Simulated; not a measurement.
# S6Cu2Cl2Bi4, r2SCAN: a self-consistent calculation at fixed positions

Program: an electronic-structure code (development build), plane waves with its own PAW datasets. The cell is a known structure type with other elements put in, at an estimated volume. It was generated, and needn't be a real material.

## Input

Lengths are in Å, energies in eV and positions fractional. Keys for the starting density, mixing and convergence are left out.

```yaml
crystal:
  lattice:
    - [7.64948817, 0.0, 0.0]
    - [0.0, 3.93951088, 0.0]
    - [-2.43239881, 0.0, 10.38690167]
  atoms:
    - { symbol: S, position: [0.04252, 0.25, 0.14656] }
    - { symbol: S, position: [0.95748, 0.75, 0.85344] }
    - { symbol: Cu, position: [0.05921, 0.25, 0.40581] }
    - { symbol: Cu, position: [0.94079, 0.75, 0.59419] }
    - { symbol: S, position: [0.6827, 0.25, 0.58521] }
    - { symbol: S, position: [0.3173, 0.75, 0.41479] }
    - { symbol: S, position: [0.1993, 0.25, 0.66085] }
    - { symbol: S, position: [0.8007, 0.75, 0.33915] }
    - { symbol: Cl, position: [0.59583, 0.25, 0.8966] }
    - { symbol: Cl, position: [0.40417, 0.75, 0.1034] }
    - { symbol: Bi, position: [0.53801, 0.25, 0.34548] }
    - { symbol: Bi, position: [0.46199, 0.75, 0.65452] }
    - { symbol: Bi, position: [0.18535, 0.25, 0.9271] }
    - { symbol: Bi, position: [0.81465, 0.75, 0.0729] }
kpoints:
  mp_grid: { grid: [3, 5, 2], shift: [0.5, 0.5, 0.0] }
magnetization:
  spin_polarized: false
scf:
  occupations: { method: cold, width: 0.041 }
  lower_state_search: "off"
hamiltonian:
  pseudopotentials: { kind: paw }
  xc: r2scan
basis:
  ecutwfc: 500
```

## Result

- Free energy: -70514.7193 eV per cell, -5036.7657 eV per atom (its zero depends on the PAW datasets)
- Energy extrapolated to zero smearing: -70514.7193 eV per cell
- Valence electrons: 148
- k-points at the start of the run: 12
- Spin: not polarised

Electrons near each atom are the smooth valence density's integral over a sphere (radii in Å: S 1.32, Cu 1.40, Cl 1.28, Bi 1.40). The spheres may overlap, only waves up to 11 Å⁻¹ are summed, and the values aren't ionic charges.

| Atom | Electrons |
|---|---|
| S 1 | 5.34 |
| S 2 | 5.34 |
| Cu 3 | 18.06 |
| Cu 4 | 18.06 |
| S 5 | 5.34 |
| S 6 | 5.34 |
| S 7 | 5.27 |
| S 8 | 5.27 |
| Cl 9 | 6.23 |
| Cl 10 | 6.23 |
| Bi 11 | 12.67 |
| Bi 12 | 12.67 |
| Bi 13 | 12.64 |
| Bi 14 | 12.64 |

Long-wave Fourier components of the smooth valence density, as its integral over the cell times exp(-iG·r), in electrons:

| h k l | d, Å | Re | Im |
|---|---|---|---|
| 0 0 1 | 10.387 | -19.7 | 0.00 |
| 1 0 0 | 7.448 | 17.2 | 0.00 |
| 1 0 -1 | 6.836 | -9.93 | 0.00 |
| 1 0 1 | 5.489 | -1.14 | 0.00 |
| 0 0 2 | 5.194 | 19.6 | 0.00 |
| 1 0 -2 | 4.805 | 3.50 | 0.00 |
| 1 0 2 | 3.866 | 29.6 | 0.00 |
| 2 0 -1 | 3.791 | -22.9 | 0.00 |
| 2 0 0 | 3.724 | 26.1 | 0.00 |
| 0 1 1 | 3.683 | -15.4 | 0.00 |
| 0 1 -1 | 3.683 | 15.4 | 0.00 |
| 1 1 0 | 3.482 | -20.8 | 0.00 |
| 1 -1 0 | 3.482 | 20.8 | 0.00 |
| 0 0 3 | 3.462 | 24.9 | 0.00 |

This state isn't known to be the ground state.
